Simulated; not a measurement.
# Tl2Se2, PBE: a self-consistent calculation at fixed positions

Program: an electronic-structure code (development build), plane waves with its own PAW datasets. The cell is a known structure type with other elements put in, then strained and with its atoms displaced. It was generated, and needn't be a real material.

## Input

Lengths are in Å, energies in eV and positions fractional. Keys for the starting density, mixing and convergence are left out.

```yaml
crystal:
  lattice:
    - [3.196828, 2.997445, 0.006675]
    - [3.200091, -3.000886, -0.013084]
    - [1.118571, -0.058359, -17.52712]
  atoms:
    - { symbol: Tl, position: [0.704644, 0.69602, 0.585307] }
    - { symbol: Tl, position: [0.293354, 0.24272, 0.411829] }
    - { symbol: Se, position: [0.23589, 0.24791, 0.569634] }
    - { symbol: Se, position: [0.779359, 0.798157, 0.424527] }
kpoints:
  mp_grid: { grid: [4, 4, 1], shift: [0.0, 0.0, 0.0] }
magnetization:
  spin_polarized: false
scf:
  occupations: { method: fermi_dirac }
  lower_state_search: "off"
hamiltonian:
  pseudopotentials: { kind: paw }
  xc: pbe
basis:
  ecutwfc: 420
```

## Result

- Free energy: -33826.8020 eV per cell, -8456.7005 eV per atom (its zero depends on the PAW datasets)
- Energy extrapolated to zero smearing: -33826.7598 eV per cell
- Valence electrons: 58
- k-points at the start of the run: 10
- Spin: not polarised

Electrons near each atom are the smooth valence density's integral over a sphere (radii in Å: Tl 1.40, Se 1.40). The spheres may overlap, only waves up to 11 Å⁻¹ are summed, and the values aren't ionic charges.

| Atom | Electrons |
|---|---|
| Tl 1 | 11.17 |
| Tl 2 | 11.18 |
| Se 3 | 14.86 |
| Se 4 | 14.85 |

Long-wave Fourier components of the smooth valence density, as its integral over the cell times exp(-iG·r), in electrons:

| h k l | d, Å | Re | Im |
|---|---|---|---|
| 0 0 1 | 17.526 | -50.1 | -0.72 |
| 0 0 2 | 8.763 | 29.6 | 0.88 |
| 0 0 3 | 5.842 | -4.35 | -0.27 |
| 0 0 4 | 4.381 | -17.3 | -0.88 |
| 0 1 0 | 4.373 | 1.42 | -1.11 |
| 1 0 0 | 4.370 | -1.53 | -0.20 |
| 0 1 1 | 4.292 | 0.63 | -2.38 |
| 1 0 1 | 4.280 | 3.36 | -0.32 |
| 1 0 -1 | 4.201 | -1.11 | 0.92 |
| 0 1 -1 | 4.194 | -3.33 | 4.51 |
| 0 1 2 | 3.992 | -3.32 | 4.81 |
| 1 0 2 | 3.974 | -5.00 | 0.51 |
| 1 0 -2 | 3.850 | 4.73 | -1.63 |
| 0 1 -2 | 3.838 | 5.56 | -6.72 |

This state isn't known to be the ground state.
